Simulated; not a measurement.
# Fe2P2, r2SCAN +U: a self-consistent calculation at fixed positions

Program: an electronic-structure code (development build), plane waves with its own PAW datasets. The cell is a known structure type with other elements put in, at an estimated volume. It was generated, and needn't be a real material.

## Input

Lengths are in Å, energies in eV and positions fractional. Keys for the starting density, mixing and convergence are left out.

```yaml
crystal:
  lattice:
    - [1.56285, 2.706935, 0.0]
    - [-1.56285, 2.706935, 0.0]
    - [0.0, 0.0, 6.113791]
  atoms:
    - { symbol: Fe, position: [0.0, 0.0, 0.0] }
    - { symbol: Fe, position: [0.0, 0.0, 0.5] }
    - { symbol: P, position: [0.33333, 0.33334, 0.25] }
    - { symbol: P, position: [0.66666, 0.66667, 0.75] }
kpoints:
  mp_grid: { grid: [7, 7, 3], shift: [0.0, 0.0, 0.0] }
magnetization:
  spin_polarized: false
scf:
  occupations: { method: fermi_dirac }
  lower_state_search: "off"
hamiltonian:
  pseudopotentials: { kind: paw }
  xc: r2scan
  hubbard: { projectors: atomic, sites: [{ species: Fe, l: d, u_eff: 1.72 }] }
basis:
  ecutwfc: 500
```

## Result

- Free energy: -10486.7247 eV per cell, -2621.6812 eV per atom (its zero depends on the PAW datasets)
- Energy extrapolated to zero smearing: -10486.6205 eV per cell
- Valence electrons: 42
- k-points at the start of the run: 16
- Spin: not polarised

Electrons near each atom are the smooth valence density's integral over a sphere (radii in Å: Fe 1.40, P 1.39). The spheres may overlap, only waves up to 11 Å⁻¹ are summed, and the values aren't ionic charges.

| Atom | Electrons |
|---|---|
| Fe 1 | 16.12 |
| Fe 2 | 16.12 |
| P 3 | 4.82 |
| P 4 | 4.82 |

Eigenvalues of the Hubbard occupation matrices (for one spin):

- Fe 1 3d: 0.66 0.66 0.79 0.85 0.85
- Fe 2 3d: 0.66 0.66 0.79 0.85 0.85

Long-wave Fourier components of the smooth valence density, as the integral over the cell of the density times exp(-iG·r), in electrons:

| h k l | d, Å | Re | Im |
|---|---|---|---|
| 0 0 2 | 3.057 | 19.7 | 0.00 |
| 0 1 0 | 2.707 | 20.2 | 0.00 |
| 1 0 0 | 2.707 | 20.2 | 0.00 |
| 1 1 0 | 2.707 | 20.2 | 0.00 |
| 0 1 1 | 2.475 | -1.74 | 0.00 |
| 0 1 -1 | 2.475 | 1.74 | 0.00 |
| 1 0 1 | 2.475 | -1.74 | 0.00 |
| 1 0 -1 | 2.475 | 1.74 | 0.00 |
| 1 1 1 | 2.475 | 1.74 | 0.00 |
| 1 1 -1 | 2.475 | -1.74 | 0.00 |
| 0 1 2 | 2.027 | 17.3 | 0.00 |
| 0 1 -2 | 2.027 | 17.3 | 0.00 |
| 1 0 2 | 2.027 | 17.3 | 0.00 |
| 1 0 -2 | 2.027 | 17.3 | 0.00 |

This state isn't known to be the ground state. Spin polarisation was switched off, and a magnetic state may lie much lower.
